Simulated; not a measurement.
# PbCuCs2Cl6, Hartree-Fock: a self-consistent calculation at fixed positions

Program: an electronic-structure code (development build), plane waves with its own PAW datasets. The cell is a known structure type with other elements put in, at an estimated volume. It was generated, and needn't be a real material.

## Input

Lengths are in Å, energies in eV and positions fractional. Keys for the starting density, mixing and convergence are left out.

```yaml
crystal:
  lattice:
    - [0.0, 5.332237, 5.332237]
    - [5.332237, 0.0, 5.332237]
    - [5.332237, 5.332237, 0.0]
  atoms:
    - { symbol: Pb, position: [0.0, 0.0, 0.0] }
    - { symbol: Cu, position: [0.5, 0.5, 0.5] }
    - { symbol: Cs, position: [0.75, 0.75, 0.75] }
    - { symbol: Cs, position: [0.25, 0.25, 0.25] }
    - { symbol: Cl, position: [0.7522, 0.7522, 0.2478] }
    - { symbol: Cl, position: [0.2478, 0.2478, 0.7522] }
    - { symbol: Cl, position: [0.2478, 0.7522, 0.7522] }
    - { symbol: Cl, position: [0.7522, 0.2478, 0.2478] }
    - { symbol: Cl, position: [0.7522, 0.2478, 0.7522] }
    - { symbol: Cl, position: [0.2478, 0.7522, 0.2478] }
kpoints:
  mp_grid: { grid: [2, 2, 2], shift: [0, 0, 0] }
magnetization:
  spin_polarized: false
scf:
  occupations: { method: gaussian, width: 0.0371 }
hamiltonian:
  pseudopotentials: { kind: paw }
  xc: hf
basis:
  ecutwfc: 420
```

## Result

The hybrid ran on the mesh above. Its free energy and density were then corrected to a 3×3×3 mesh, by adding the change that a PBE run showed between the two meshes.

- Free energy: -35971.8153 eV per cell, -3597.1815 eV per atom (its zero depends on the PAW datasets)
- Valence electrons: 93
- k-points at the start of the run: 3
- Spin: not polarised

Electrons near each atom are the smooth valence density's integral over a sphere (radii in Å: Pb 1.40, Cu 1.40, Cs 1.40, Cl 1.28). The spheres may overlap, only waves up to 11 Å⁻¹ are summed, and the values aren't ionic charges.

| Atom | Electrons |
|---|---|
| Pb 1 | 11.74 |
| Cu 2 | 18.03 |
| Cs 3 | 6.67 |
| Cs 4 | 6.67 |
| Cl 5 | 6.26 |
| Cl 6 | 6.26 |
| Cl 7 | 6.26 |
| Cl 8 | 6.26 |
| Cl 9 | 6.26 |
| Cl 10 | 6.26 |

Long-wave Fourier components of the smooth valence density, as its integral over the cell times exp(-iG·r), in electrons:

| h k l | d, Å | Re | Im |
|---|---|---|---|
| 0 0 1 | 6.157 | -5.62 | 0.00 |
| 0 1 0 | 6.157 | -5.62 | 0.00 |
| 1 0 0 | 6.157 | -5.62 | 0.00 |
| 1 1 1 | 6.157 | -5.62 | 0.00 |
| 0 1 1 | 5.332 | 27.4 | 0.00 |
| 1 0 1 | 5.332 | 27.4 | 0.00 |
| 1 1 0 | 5.332 | 27.4 | 0.00 |
| 0 1 -1 | 3.771 | 24.2 | 0.00 |
| 1 0 -1 | 3.771 | 24.2 | 0.00 |
| 1 1 2 | 3.771 | 24.2 | 0.00 |
| 1 2 1 | 3.771 | 24.2 | 0.00 |
| 1 -1 0 | 3.771 | 24.2 | 0.00 |
| 2 1 1 | 3.771 | 24.2 | 0.00 |
| 0 1 2 | 3.216 | -7.33 | 0.00 |

This state isn't known to be the ground state.
